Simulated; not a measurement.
# Ru2Br6, HSE06: a self-consistent calculation at fixed positions

Program: an electronic-structure code (development build), plane waves with its own PAW datasets. The cell matches entry 4000458 of the Crystallography Open Database, at 1.007 times its volume per atom.

## Input

Lengths are in Å, energies in eV and positions fractional. Keys for the starting density, mixing and convergence are left out.

```yaml
crystal:
  lattice:
    - [6.513671, 0.0, 0.0]
    - [-3.256835, 5.641009, 0.0]
    - [0.0, 0.0, 5.884434]
  atoms:
    - { symbol: Ru, position: [0.0, 0.0, 0.0] }
    - { symbol: Ru, position: [0.0, 0.0, 0.5] }
    - { symbol: Br, position: [0.3115, 0.3115, 0.25] }
    - { symbol: Br, position: [0.0, 0.3115, 0.75] }
    - { symbol: Br, position: [0.6885, 0.0, 0.25] }
    - { symbol: Br, position: [0.6885, 0.6885, 0.75] }
    - { symbol: Br, position: [0.0, 0.6885, 0.25] }
    - { symbol: Br, position: [0.3115, 0.0, 0.75] }
kpoints:
  mp_grid: { grid: [2, 2, 2], shift: [0, 0, 0] }
magnetization:
  spin_polarized: false
scf:
  occupations: { method: fermi_dirac }
hamiltonian:
  pseudopotentials: { kind: paw }
  xc: hse06
basis:
  ecutwfc: 420
```

## Result

The hybrid ran on the mesh above. Its free energy and density were then corrected to a 3×3×3 mesh, by adding the change that a PBE run showed between the two meshes.

- Free energy: -28473.9176 eV per cell, -3559.2397 eV per atom (its zero depends on the PAW datasets)
- Valence electrons: 74
- k-points at the start of the run: 4
- Spin: not polarised

Electrons near each atom are the smooth valence density's integral over a sphere (radii in Å: Ru 1.40, Br 1.40). The spheres may overlap, only waves up to 11 Å⁻¹ are summed, and the values aren't ionic charges.

| Atom | Electrons |
|---|---|
| Ru 1 | 15.12 |
| Ru 2 | 15.12 |
| Br 3 | 6.12 |
| Br 4 | 6.12 |
| Br 5 | 6.12 |
| Br 6 | 6.12 |
| Br 7 | 6.12 |
| Br 8 | 6.12 |

Long-wave Fourier components of the smooth valence density, as its integral over the cell times exp(-iG·r), in electrons:

| h k l | d, Å | Re | Im |
|---|---|---|---|
| 1 0 0 | 5.641 | 29.8 | 0.00 |
| 1 -1 0 | 5.641 | 29.8 | 0.00 |
| 0 1 0 | 5.641 | 29.8 | 0.00 |
| 1 1 0 | 3.257 | 11.0 | 0.00 |
| 2 -1 0 | 3.257 | 11.0 | 0.00 |
| 1 -2 0 | 3.257 | 11.0 | 0.00 |
| 0 0 2 | 2.942 | 2.31 | 0.00 |
| 1 1 1 | 2.849 | 12.9 | 0.00 |
| 1 1 -1 | 2.849 | -12.9 | 0.00 |
| 2 -1 1 | 2.849 | -12.9 | 0.00 |
| 2 -1 -1 | 2.849 | 12.9 | 0.00 |
| 1 -2 1 | 2.849 | 12.9 | 0.00 |
| 1 -2 -1 | 2.849 | -12.9 | 0.00 |
| 2 0 0 | 2.821 | 15.4 | 0.00 |

This state isn't known to be the ground state.
